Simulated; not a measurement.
# Ti4O6, PBE: a self-consistent calculation at fixed positions

Program: an electronic-structure code (development build), plane waves with its own PAW datasets. The cell is strained, with displaced atoms. It was generated, and needn't be a real material.

## Input

Lengths are in Å, energies in eV and positions fractional. Keys for the starting density, mixing and convergence are left out.

```yaml
crystal:
  lattice:
    - [5.34637684, 0.01771059, 0.04844245]
    - [2.93996357, 4.50348663, 0.04294744]
    - [2.96831005, 1.61425594, 4.15334057]
  atoms:
    - { symbol: Ti, position: [0.1086035, 0.11124358, 0.07502697] }
    - { symbol: Ti, position: [0.419223, 0.39695285, 0.4034302] }
    - { symbol: Ti, position: [0.89946224, 0.89464072, 0.88607292] }
    - { symbol: Ti, position: [0.60733537, 0.58071575, 0.60639801] }
    - { symbol: O, position: [0.72283586, 0.76817387, 0.26200313] }
    - { symbol: O, position: [0.22567133, 0.68197345, 0.8179584] }
    - { symbol: O, position: [0.78125621, 0.23747589, 0.69254964] }
    - { symbol: O, position: [0.29632291, 0.20822435, 0.7407824] }
    - { symbol: O, position: [0.77428151, 0.25575638, 0.1927576] }
    - { symbol: O, position: [0.1854818, 0.75426889, 0.29986145] }
kpoints:
  mp_grid: { grid: [4, 4, 5], shift: [0.0, 0.5, 0.5] }
magnetization:
  spin_polarized: false
scf:
  occupations: { method: methfessel_paxton, width: 0.0211 }
  lower_state_search: "off"
hamiltonian:
  pseudopotentials: { kind: paw }
  xc: pbe
basis:
  ecutwfc: 420
```

## Result

- Free energy: -13375.8827 eV per cell, -1337.5883 eV per atom (its zero depends on the PAW datasets)
- Energy extrapolated to zero smearing: -13375.8827 eV per cell
- Valence electrons: 84
- k-points at the start of the run: 40
- Spin: not polarised

Electrons near each atom are the smooth valence density's integral over a sphere (radii in Å: Ti 1.40, O 0.95). The spheres may overlap, only waves up to 11 Å⁻¹ are summed, and the values aren't ionic charges.

| Atom | Electrons |
|---|---|
| Ti 1 | 17.04 |
| Ti 2 | 15.81 |
| Ti 3 | 16.36 |
| Ti 4 | 16.09 |
| O 5 | 6.49 |
| O 6 | 6.48 |
| O 7 | 6.65 |
| O 8 | 6.87 |
| O 9 | 6.66 |
| O 10 | 6.27 |

Long-wave Fourier components of the smooth valence density, as its integral over the cell times exp(-iG·r), in electrons:

| h k l | d, Å | Re | Im |
|---|---|---|---|
| 1 1 1 | 4.501 | -2.80 | -0.84 |
| 0 1 0 | 4.182 | -0.92 | -1.55 |
| 1 0 0 | 4.155 | 1.66 | 1.33 |
| 0 0 1 | 4.120 | 0.20 | 1.98 |
| 0 1 1 | 3.686 | 20.1 | 0.21 |
| 1 0 1 | 3.678 | 20.6 | -2.43 |
| 1 1 0 | 3.632 | 19.3 | 2.67 |
| 1 2 1 | 2.681 | -28.9 | -3.02 |
| 1 1 2 | 2.666 | -27.7 | -3.79 |
| 2 1 1 | 2.664 | -29.0 | 0.30 |
| 1 -1 0 | 2.545 | 17.8 | -2.10 |
| 0 1 -1 | 2.512 | 16.2 | 0.29 |
| 1 0 -1 | 2.502 | 17.5 | -1.88 |
| 1 2 2 | 2.306 | -2.45 | -3.10 |

This state isn't known to be the ground state.
